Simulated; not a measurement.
# Na5Be5H15, r2SCAN: a self-consistent calculation at fixed positions

Program: an electronic-structure code (development build), plane waves with its own PAW datasets. The cell is a slab in vacuum. It was generated, and needn't be a real material.

## Input

Lengths are in Å, energies in eV and positions fractional. Keys for the starting density, mixing and convergence are left out.

```yaml
crystal:
  lattice:
    - [3.354356, 0.0, 0.0]
    - [-0.046848, -3.358839, 0.0]
    - [0.0, 0.0, 32.26262546]
  atoms:
    - { symbol: Na, position: [0.53738, 0.470338, 0.26346275] }
    - { symbol: Na, position: [0.608135, 0.511159, 0.37081074] }
    - { symbol: Na, position: [0.484088, 0.46122, 0.48012535] }
    - { symbol: Na, position: [0.512943, 0.525229, 0.58127644] }
    - { symbol: Na, position: [0.579694, 0.489678, 0.68495961] }
    - { symbol: Be, position: [0.96191, 0.044379, 0.31905863] }
    - { symbol: Be, position: [0.008124, 0.979585, 0.4219777] }
    - { symbol: Be, position: [0.00996, 0.044881, 0.52286574] }
    - { symbol: Be, position: [0.027918, 0.986521, 0.63641153] }
    - { symbol: Be, position: [0.025623, 0.946162, 0.73550026] }
    - { symbol: H, position: [0.005323, 0.489847, 0.32487617] }
    - { symbol: H, position: [0.007126, 0.542032, 0.42777913] }
    - { symbol: H, position: [0.069813, 0.514646, 0.52644287] }
    - { symbol: H, position: [0.086513, 0.432547, 0.63274582] }
    - { symbol: H, position: [0.059014, 0.453814, 0.73564521] }
    - { symbol: H, position: [0.509377, 0.943098, 0.31376719] }
    - { symbol: H, position: [0.551484, 0.048271, 0.42313459] }
    - { symbol: H, position: [0.573095, 0.991075, 0.52804623] }
    - { symbol: H, position: [0.53724, 0.002778, 0.63195845] }
    - { symbol: H, position: [0.518544, 0.047349, 0.73653725] }
    - { symbol: H, position: [0.019129, 0.035235, 0.26823703] }
    - { symbol: H, position: [0.964766, 0.060371, 0.3745015] }
    - { symbol: H, position: [0.028705, 0.037782, 0.47082194] }
    - { symbol: H, position: [0.027546, 0.001182, 0.58483925] }
    - { symbol: H, position: [0.038621, 0.013173, 0.69068052] }
kpoints:
  mp_grid: { grid: [5, 5, 1], shift: [0.5, 0.5, 0.0] }
magnetization:
  spin_polarized: false
scf:
  occupations: { method: fermi_dirac }
  lower_state_search: "off"
hamiltonian:
  pseudopotentials: { kind: paw }
  xc: r2scan
efield:
  axis: 3
  dipole_correction: true
basis:
  ecutwfc: 500
```

## Result

- Free energy: -8149.3135 eV per cell, -325.9725 eV per atom (its zero depends on the PAW datasets)
- Energy extrapolated to zero smearing: -8149.3042 eV per cell
- Valence electrons: 70
- k-points at the start of the run: 13
- Spin: not polarised

Electrons near each atom are the smooth valence density's integral over a sphere (radii in Å: Na 1.40, Be 1.31, H 0.66). The spheres may overlap, only waves up to 11 Å⁻¹ are summed, and the values aren't ionic charges.

| Atom | Electrons |
|---|---|
| Na 1 | 8.29 |
| Na 2 | 8.50 |
| Na 3 | 8.48 |
| Na 4 | 8.37 |
| Na 5 | 8.42 |
| Be 6 | 2.05 |
| Be 7 | 2.22 |
| Be 8 | 1.99 |
| Be 9 | 2.03 |
| Be 10 | 1.90 |
| H 11 | 0.72 |
| H 12 | 0.72 |
| H 13 | 0.71 |
| H 14 | 0.72 |
| H 15 | 0.68 |
| H 16 | 0.70 |
| H 17 | 0.71 |
| H 18 | 0.72 |
| H 19 | 0.70 |
| H 20 | 0.67 |
| H 21 | 0.67 |
| H 22 | 0.72 |
| H 23 | 0.72 |
| H 24 | 0.68 |
| H 25 | 0.73 |

Long-wave Fourier components of the smooth valence density, as its integral over the cell times exp(-iG·r), in electrons:

| h k l | d, Å | Re | Im |
|---|---|---|---|
| 0 0 1 | 32.263 | -42.4 | -2.26 |
| 0 0 2 | 16.131 | -3.20 | -1.01 |
| 0 0 3 | 10.754 | 13.6 | 3.06 |
| 0 0 4 | 8.066 | 3.72 | 1.38 |
| 0 0 5 | 6.452 | -8.60 | -3.58 |
| 0 0 6 | 5.377 | -2.59 | -3.07 |
| 0 0 7 | 4.609 | 4.18 | 6.43 |
| 0 0 8 | 4.033 | 6.19 | 6.51 |
| 0 0 9 | 3.585 | -8.61 | -24.1 |
| 0 1 0 | 3.359 | -27.1 | -3.15 |
| 1 0 0 | 3.354 | -24.9 | 8.67 |
| 0 1 1 | 3.341 | 15.3 | 4.19 |
| 0 1 -1 | 3.341 | 17.5 | -1.48 |
| 1 0 1 | 3.336 | 17.6 | -1.92 |

This state isn't known to be the ground state.
